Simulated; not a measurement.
# Mo2C3Gd2, r2SCAN: a self-consistent calculation at fixed positions

Program: an electronic-structure code (development build), plane waves with its own PAW datasets. The cell is a known structure type with other elements put in, then strained and with its atoms displaced. It was generated, and needn't be a real material.

## Input

Lengths are in Å, energies in eV and positions fractional. Keys for the starting density, mixing and convergence are left out.

```yaml
crystal:
  lattice:
    - [0.008218, 3.475183, -0.000463]
    - [6.066765, -1.723236, -0.019118]
    - [2.166621, 0.005817, -5.513639]
  atoms:
    - { symbol: Mo, position: [0.130921, 0.289845, 0.674171] }
    - { symbol: Mo, position: [0.827797, 0.700657, 0.351001] }
    - { symbol: C, position: [0.992213, 0.976915, 0.977744] }
    - { symbol: Gd, position: [0.34703, 0.763731, 0.831137] }
    - { symbol: Gd, position: [0.585879, 0.232814, 0.156138] }
    - { symbol: C, position: [0.791842, 0.530431, 0.698979] }
    - { symbol: C, position: [0.260028, 0.516976, 0.258678] }
kpoints:
  mp_grid: { grid: [5, 3, 3], shift: [0.5, 0.0, 0.0] }
magnetization:
  spin_polarized: false
scf:
  occupations: { method: fermi_dirac }
  lower_state_search: standard
hamiltonian:
  pseudopotentials: { kind: paw }
  xc: r2scan
basis:
  ecutwfc: 500
```

## Result

- Free energy: -29366.9251 eV per cell, -4195.2750 eV per atom (its zero depends on the PAW datasets)
- Energy extrapolated to zero smearing: -29366.7606 eV per cell
- Valence electrons: 76
- k-points at the start of the run: 23
- Spin: not polarised

Electrons near each atom are the smooth valence density's integral over a sphere (radii in Å: Mo 1.40, C 1.06, Gd 1.40). The spheres may overlap, only waves up to 11 Å⁻¹ are summed, and the values aren't ionic charges.

| Atom | Electrons |
|---|---|
| Mo 1 | 12.59 |
| Mo 2 | 12.81 |
| C 3 | 3.73 |
| Gd 4 | 15.97 |
| Gd 5 | 15.83 |
| C 6 | 3.89 |
| C 7 | 3.69 |

Long-wave Fourier components of the smooth valence density, as its integral over the cell times exp(-iG·r), in electrons:

| h k l | d, Å | Re | Im |
|---|---|---|---|
| 0 1 0 | 5.643 | -6.93 | 1.40 |
| 0 0 1 | 5.507 | 5.72 | 1.92 |
| 0 1 1 | 4.960 | 2.48 | -1.25 |
| 0 1 -1 | 3.369 | 13.1 | -2.19 |
| 1 0 0 | 3.325 | -3.36 | -2.18 |
| 1 -1 0 | 3.317 | -3.91 | -2.58 |
| 0 2 1 | 3.000 | -12.6 | 0.20 |
| 1 0 1 | 2.994 | 7.49 | 1.88 |
| 1 -1 -1 | 2.988 | 6.31 | 1.63 |
| 0 1 2 | 2.938 | -23.4 | 1.16 |
| 0 2 0 | 2.822 | -25.2 | -1.85 |
| 0 0 2 | 2.753 | -16.6 | -0.15 |
| 1 0 -1 | 2.719 | -25.7 | -7.51 |
| 1 -1 1 | 2.715 | -25.1 | -4.00 |

This state isn't known to be the ground state.
